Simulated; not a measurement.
# HoNa9Se2Co2O4, a composed functional: a self-consistent calculation at fixed positions

Program: an electronic-structure code (development build), plane waves with its own PAW datasets. The cell is a crystal's, with a point defect. It was generated, and needn't be a real material.

## Input

Lengths are in Å, energies in eV and positions fractional. Keys for the starting density, mixing and convergence are left out.

```yaml
crystal:
  lattice:
    - [9.284647, 0.0754, -0.055414]
    - [0.0377, 4.681302, 0.011032]
    - [4.593778, 0.057028, 8.095292]
  atoms:
    - { symbol: Ho, position: [0.230814, 0.008643, 0.511789] }
    - { symbol: Na, position: [0.736055, 0.043406, 0.507112] }
    - { symbol: Se, position: [0.003616, 0.515341, 0.503279] }
    - { symbol: Se, position: [0.500714, 0.493369, 0.507511] }
    - { symbol: Na, position: [0.373878, 0.504662, 0.262111] }
    - { symbol: Na, position: [0.871333, 0.503986, 0.269108] }
    - { symbol: Na, position: [0.121044, 0.995658, 0.25758] }
    - { symbol: Na, position: [0.599024, 0.023834, 0.269387] }
    - { symbol: Na, position: [0.115174, 0.525998, 0.760432] }
    - { symbol: Na, position: [0.622976, 0.475471, 0.759964] }
    - { symbol: Na, position: [0.372428, 0.994186, 0.754022] }
    - { symbol: Na, position: [0.897082, 0.955707, 0.727781] }
    - { symbol: Co, position: [0.989202, 0.02595, 0.993294] }
    - { symbol: Co, position: [0.521207, 0.023342, 0.982267] }
    - { symbol: O, position: [0.395809, 0.996867, 0.234646] }
    - { symbol: O, position: [0.887395, 0.995658, 0.230569] }
    - { symbol: O, position: [0.10405, 0.981367, 0.784155] }
    - { symbol: O, position: [0.604203, 0.019886, 0.768122] }
kpoints:
  mp_grid: { grid: [3, 4, 3], shift: [0.0, 0.0, 0.5] }
magnetization:
  spin_polarized: false
scf:
  occupations: { method: fermi_dirac }
  lower_state_search: "off"
hamiltonian:
  pseudopotentials: { kind: paw }
  xc: { exchange: { pbe: 0.26, b88: 0.74 }, correlation: lyp }
basis:
  ecutwfc: 420
```

## Result

- Free energy: -48235.9270 eV per cell, -2679.7737 eV per atom (its zero depends on the PAW datasets)
- Energy extrapolated to zero smearing: -48235.3401 eV per cell
- Valence electrons: 192
- k-points at the start of the run: 19
- Spin: not polarised

Electrons near each atom are the smooth valence density's integral over a sphere (radii in Å: Ho 1.40, Na 1.40, Se 1.40, Co 1.39, O 0.95). The spheres may overlap, only waves up to 11 Å⁻¹ are summed, and the values aren't ionic charges.

| Atom | Electrons |
|---|---|
| Ho 1 | 19.15 |
| Na 2 | 8.48 |
| Se 3 | 15.09 |
| Se 4 | 15.05 |
| Na 5 | 8.39 |
| Na 6 | 8.35 |
| Na 7 | 8.36 |
| Na 8 | 8.50 |
| Na 9 | 8.45 |
| Na 10 | 8.43 |
| Na 11 | 8.42 |
| Na 12 | 8.46 |
| Co 13 | 17.12 |
| Co 14 | 16.90 |
| O 15 | 5.65 |
| O 16 | 5.60 |
| O 17 | 5.77 |
| O 18 | 5.70 |

Long-wave Fourier components of the smooth valence density, as its integral over the cell times exp(-iG·r), in electrons:

| h k l | d, Å | Re | Im |
|---|---|---|---|
| 0 0 1 | 8.123 | -25.4 | 5.21 |
| 1 0 0 | 8.102 | 1.74 | -9.03 |
| 1 0 1 | 8.019 | -0.77 | 13.3 |
| 1 0 -1 | 4.702 | -2.04 | 10.5 |
| 0 1 0 | 4.681 | 48.5 | -4.74 |
| 1 0 2 | 4.653 | 1.18 | -8.45 |
| 2 0 1 | 4.642 | 48.6 | 4.38 |
| 1 1 0 | 4.074 | 4.74 | -0.97 |
| 1 1 1 | 4.072 | -3.51 | 9.15 |
| 0 1 1 | 4.064 | 30.0 | 0.09 |
| 0 0 2 | 4.061 | -1.17 | 6.30 |
| 2 0 0 | 4.051 | 40.9 | -7.34 |
| 0 1 -1 | 4.047 | 34.0 | -4.86 |
| 1 -1 0 | 4.033 | -2.64 | -14.6 |

This state isn't known to be the ground state.
